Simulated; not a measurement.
# Tm4Ba3H9, r2SCAN: a self-consistent calculation at fixed positions

Program: an electronic-structure code (development build), plane waves with its own PAW datasets. The cell is a known structure type with other elements put in, at an estimated volume. It was generated, and needn't be a real material.

## Input

Lengths are in Å, energies in eV and positions fractional. Keys for the starting density, mixing and convergence are left out.

```yaml
crystal:
  lattice:
    - [2.934342, 5.082427, 0.0]
    - [-2.934342, 5.082427, 0.0]
    - [0.0, -3.388285, 8.030269]
  atoms:
    - { symbol: Tm, position: [0.4373, 0.4373, 0.3119] }
    - { symbol: Ba, position: [0.0, 0.0, 0.0] }
    - { symbol: Tm, position: [0.868, 0.868, 0.604] }
    - { symbol: Ba, position: [0.1747, 0.1747, 0.5241] }
    - { symbol: Tm, position: [0.7331, 0.7331, 0.1993] }
    - { symbol: Tm, position: [0.3178, 0.3178, 0.9534] }
    - { symbol: Ba, position: [0.5868, 0.5868, 0.7604] }
    - { symbol: H, position: [0.146, 0.032, 0.771] }
    - { symbol: H, position: [0.593, 0.146, 0.771] }
    - { symbol: H, position: [0.032, 0.593, 0.771] }
    - { symbol: H, position: [0.112, 0.592, 0.417] }
    - { symbol: H, position: [0.713, 0.112, 0.417] }
    - { symbol: H, position: [0.592, 0.713, 0.417] }
    - { symbol: H, position: [0.056, 0.476, 0.108] }
    - { symbol: H, position: [0.576, 0.056, 0.108] }
    - { symbol: H, position: [0.476, 0.576, 0.108] }
kpoints:
  mp_grid: { grid: [4, 4, 3], shift: [0.5, 0.5, 0.5] }
magnetization:
  spin_polarized: false
scf:
  occupations: { method: fermi_dirac }
  lower_state_search: standard
hamiltonian:
  pseudopotentials: { kind: paw }
  xc: r2scan
basis:
  ecutwfc: 500
```

## Result

- Free energy: -69729.9285 eV per cell, -4358.1205 eV per atom (its zero depends on the PAW datasets)
- Energy extrapolated to zero smearing: -69729.4060 eV per cell
- Valence electrons: 131
- k-points at the start of the run: 24
- Spin: not polarised

Electrons near each atom are the smooth valence density's integral over a sphere (radii in Å: Tm 1.40, Ba 1.40, H 0.66). The spheres may overlap, only waves up to 11 Å⁻¹ are summed, and the values aren't ionic charges.

| Atom | Electrons |
|---|---|
| Tm 1 | 21.07 |
| Ba 2 | 7.51 |
| Tm 3 | 21.11 |
| Ba 4 | 7.46 |
| Tm 5 | 21.07 |
| Tm 6 | 21.14 |
| Ba 7 | 7.48 |
| H 8 | 0.70 |
| H 9 | 0.70 |
| H 10 | 0.70 |
| H 11 | 0.69 |
| H 12 | 0.69 |
| H 13 | 0.69 |
| H 14 | 0.73 |
| H 15 | 0.73 |
| H 16 | 0.73 |

Long-wave Fourier components of the smooth valence density, as its integral over the cell times exp(-iG·r), in electrons:

| h k l | d, Å | Re | Im |
|---|---|---|---|
| 0 0 1 | 8.030 | 2.90 | -11.9 |
| 0 1 0 | 4.973 | -11.6 | 6.53 |
| 1 0 0 | 4.973 | -11.6 | 6.53 |
| 1 1 -1 | 4.973 | -11.6 | -6.53 |
| 1 1 0 | 4.683 | -15.3 | 34.9 |
| 0 1 -1 | 4.683 | -15.3 | -34.9 |
| 1 0 -1 | 4.683 | -15.3 | -34.9 |
| 0 0 2 | 4.015 | -3.27 | -6.10 |
| 0 1 1 | 3.884 | -2.85 | 5.62 |
| 1 0 1 | 3.884 | -2.85 | 5.62 |
| 1 1 -2 | 3.884 | -2.85 | -5.63 |
| 1 1 1 | 3.497 | -14.6 | -1.51 |
| 0 1 -2 | 3.497 | -14.6 | 1.50 |
| 1 0 -2 | 3.497 | -14.6 | 1.50 |

This state isn't known to be the ground state.
